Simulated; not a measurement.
# CdPr, r2SCAN +U: a self-consistent calculation at fixed positions

Program: an electronic-structure code (development build), plane waves with its own PAW datasets. The cell is a known structure type with other elements put in, at an estimated volume. It was generated, and needn't be a real material.

## Input

Lengths are in Å, energies in eV and positions fractional. Keys for the starting density, mixing and convergence are left out.

```yaml
crystal:
  lattice:
    - [3.9286, 0.0, 0.0]
    - [0.0, 3.9286, 0.0]
    - [0.0, 0.0, 3.9286]
  atoms:
    - { symbol: Cd, position: [0.5, 0.5, 0.5] }
    - { symbol: Pr, position: [0.0, 0.0, 0.0] }
kpoints:
  mp_grid: { grid: [5, 5, 5], shift: [0.0, 0.0, 0.0] }
magnetization:
  spin_polarized: false
scf:
  occupations: { method: gaussian, width: 0.0396 }
hamiltonian:
  pseudopotentials: { kind: paw }
  xc: r2scan
  hubbard:
    projectors: all-electron-ortho-atomic
    sites: [{ species: Pr, l: f, u_eff: 4.79 }]
basis:
  ecutwfc: 500
```

## Result

- Free energy: -15215.0787 eV per cell, -7607.5393 eV per atom (its zero depends on the PAW datasets)
- Energy extrapolated to zero smearing: -15215.0767 eV per cell
- Valence electrons: 33
- k-points at the start of the run: 10
- Spin: not polarised

Electrons near each atom are the smooth valence density's integral over a sphere (radii in Å: Cd 1.40, Pr 1.40). The spheres may overlap, only waves up to 11 Å⁻¹ are summed, and the values aren't ionic charges.

| Atom | Electrons |
|---|---|
| Cd 1 | 18.77 |
| Pr 2 | 10.31 |

Eigenvalues of the Hubbard occupation matrices (for one spin):

- Pr 2 4f: 0.00 0.00 0.00 0.01 0.01 0.01 0.99

Long-wave Fourier components of the smooth valence density, as the integral over the cell of the density times exp(-iG·r), in electrons:

| h k l | d, Å | Re | Im |
|---|---|---|---|
| 0 0 1 | 3.929 | -8.16 | 0.00 |
| 0 1 0 | 3.929 | -8.16 | 0.00 |
| 1 0 0 | 3.929 | -8.16 | 0.00 |
| 0 1 1 | 2.778 | 17.6 | 0.00 |
| 0 1 -1 | 2.778 | 17.6 | 0.00 |
| 1 0 1 | 2.778 | 17.6 | 0.00 |
| 1 0 -1 | 2.778 | 17.6 | 0.00 |
| 1 1 0 | 2.778 | 17.6 | 0.00 |
| 1 -1 0 | 2.778 | 17.6 | 0.00 |
| 1 1 1 | 2.268 | -7.12 | 0.00 |
| 1 1 -1 | 2.268 | -7.12 | 0.00 |
| 1 -1 1 | 2.268 | -7.12 | 0.00 |
| 1 -1 -1 | 2.268 | -7.12 | 0.00 |
| 0 0 2 | 1.964 | 11.2 | 0.00 |

This state isn't known to be the ground state. Spin polarisation was switched off, and a magnetic state may lie much lower.
